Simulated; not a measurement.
# Tl3Pt3, PBE with spin-orbit coupling: a self-consistent calculation at fixed positions

Program: an electronic-structure code (development build), plane waves with its own PAW datasets. The cell is a known structure type with other elements put in, at an estimated volume, with no exact symmetry. It was generated, and needn't be a real material.

## Input

Lengths are in Å, energies in eV and positions fractional. Keys for the starting density, mixing and convergence are left out.

```yaml
crystal:
  lattice:
    - [2.80941674, 4.8846704, 0.00256597]
    - [-2.8250989, 4.89372464, 0.00331145]
    - [-0.00061688, 0.00280911, 4.66840546]
  atoms:
    - { symbol: Tl, position: [0.465462, 0.51842, 0.949854] }
    - { symbol: Tl, position: [0.544648, 0.957193, 0.014742] }
    - { symbol: Tl, position: [0.003872, 0.515435, 0.991926] }
    - { symbol: Pt, position: [0.028823, 0.003776, 0.027745] }
    - { symbol: Pt, position: [0.315419, 0.346498, 0.48965] }
    - { symbol: Pt, position: [0.649848, 0.649978, 0.487137] }
kpoints:
  mp_grid: { grid: [4, 4, 4], shift: [0.0, 0.0, 0.0] }
magnetization:
  noncollinear: true
  spin_orbit: true
scf:
  occupations: { method: fermi_dirac }
hamiltonian:
  pseudopotentials: { kind: paw_fr }
  xc: pbe
basis:
  ecutwfc: 420
```

## Result

- Free energy: -72107.5211 eV per cell, -12017.9202 eV per atom (its zero depends on the PAW datasets)
- Energy extrapolated to zero smearing: -72107.4617 eV per cell
- Valence electrons: 93
- k-points at the start of the run: 36
- Spin: spinor wavefunctions, with every site's spin moment under 0.01 μB

Electrons near each atom are the smooth valence density's integral over a sphere (radii in Å: Tl 1.40, Pt 1.40). The spheres may overlap, only waves up to 11 Å⁻¹ are summed, and the values aren't ionic charges.

| Atom | Electrons |
|---|---|
| Tl 1 | 11.67 |
| Tl 2 | 11.61 |
| Tl 3 | 11.65 |
| Pt 4 | 16.88 |
| Pt 5 | 16.84 |
| Pt 6 | 16.88 |

Long-wave Fourier components of the smooth valence density, as its integral over the cell times exp(-iG·r), in electrons:

| h k l | d, Å | Re | Im |
|---|---|---|---|
| 1 1 0 | 4.889 | -7.69 | -2.16 |
| 0 1 0 | 4.889 | -12.4 | 4.22 |
| 1 0 0 | 4.875 | -9.28 | -3.89 |
| 0 0 1 | 4.668 | 13.8 | -1.99 |
| 1 1 1 | 3.378 | 12.5 | 1.93 |
| 0 1 1 | 3.378 | 18.1 | -0.96 |
| 0 1 -1 | 3.375 | 18.1 | 8.04 |
| 1 1 -1 | 3.374 | 14.4 | -0.84 |
| 1 0 1 | 3.372 | 17.0 | -2.89 |
| 1 0 -1 | 3.371 | 16.1 | 1.93 |
| 1 2 0 | 2.825 | 23.6 | -2.67 |
| 2 1 0 | 2.817 | 23.0 | -2.19 |
| 1 -1 0 | 2.817 | 24.5 | 5.36 |
| 2 2 0 | 2.445 | 12.7 | -6.43 |

This state isn't known to be the ground state.
